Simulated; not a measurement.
# F6Ga2, a composed functional: a self-consistent calculation at fixed positions

Program: an electronic-structure code (development build), plane waves with its own PAW datasets. The cell is a known structure type with other elements put in, at an estimated volume, with no exact symmetry. It was generated, and needn't be a real material.

## Input

Lengths are in Å, energies in eV and positions fractional. Keys for the starting density, mixing and convergence are left out.

```yaml
crystal:
  lattice:
    - [1.33367739, -4.17163605, -5.703e-05]
    - [-1.601e-05, 2.29884249, -3.72834793]
    - [5.86002638, 4.17142493, -4.202e-05]
  atoms:
    - { symbol: F, position: [0.810266, 0.718909, 0.747268] }
    - { symbol: F, position: [0.228112, 0.333733, 0.729894] }
    - { symbol: F, position: [0.729074, 0.229985, 0.74739] }
    - { symbol: F, position: [0.155351, 0.232301, 0.25839] }
    - { symbol: F, position: [0.753519, 0.680305, 0.262671] }
    - { symbol: F, position: [0.288778, 0.814387, 0.225545] }
    - { symbol: Ga, position: [0.006797, 0.006489, 0.996524] }
    - { symbol: Ga, position: [0.458543, 0.467396, 0.497067] }
kpoints:
  mp_grid: { grid: [5, 5, 3], shift: [0.5, 0.5, 0.0] }
magnetization:
  spin_polarized: false
scf:
  occupations: { method: fermi_dirac, width: 0.0915 }
  lower_state_search: "off"
hamiltonian:
  pseudopotentials: { kind: paw }
  xc:
    exchange: { pbe: { weight: 1.0, kappa: 0.91, mu: 0.1902 } }
    correlation: lda
basis:
  ecutwfc: 420
```

## Result

- Free energy: -12496.8199 eV per cell, -1562.1025 eV per atom (its zero depends on the PAW datasets)
- Energy extrapolated to zero smearing: -12496.7938 eV per cell
- Valence electrons: 68
- k-points at the start of the run: 38
- Spin: not polarised

Electrons near each atom are the smooth valence density's integral over a sphere (radii in Å: F 0.96, Ga 1.40). The spheres may overlap, only waves up to 11 Å⁻¹ are summed, and the values aren't ionic charges.

| Atom | Electrons |
|---|---|
| F 1 | 6.66 |
| F 2 | 6.70 |
| F 3 | 6.69 |
| F 4 | 6.69 |
| F 5 | 6.66 |
| F 6 | 6.68 |
| Ga 7 | 11.67 |
| Ga 8 | 11.77 |

Long-wave Fourier components of the smooth valence density, as its integral over the cell times exp(-iG·r), in electrons:

| h k l | d, Å | Re | Im |
|---|---|---|---|
| 0 0 1 | 6.734 | -0.95 | 0.06 |
| 0 1 0 | 3.728 | -2.73 | -2.62 |
| 1 0 0 | 3.728 | 4.62 | -2.14 |
| 1 -1 -1 | 3.728 | -1.02 | -0.03 |
| 0 1 1 | 3.551 | 29.7 | -0.44 |
| 1 -1 0 | 3.551 | 27.5 | 0.06 |
| 1 0 -1 | 3.551 | 28.4 | 0.94 |
| 0 0 2 | 3.367 | -15.9 | -1.34 |
| 0 1 -1 | 3.033 | 9.25 | 5.90 |
| 1 0 1 | 3.033 | 7.45 | 1.92 |
| 1 -1 -2 | 3.033 | 9.29 | -1.72 |
| 0 1 2 | 2.766 | 2.93 | -1.90 |
| 1 -1 1 | 2.766 | -3.05 | -1.83 |
| 1 0 -2 | 2.765 | -0.58 | -4.14 |

This state isn't known to be the ground state.
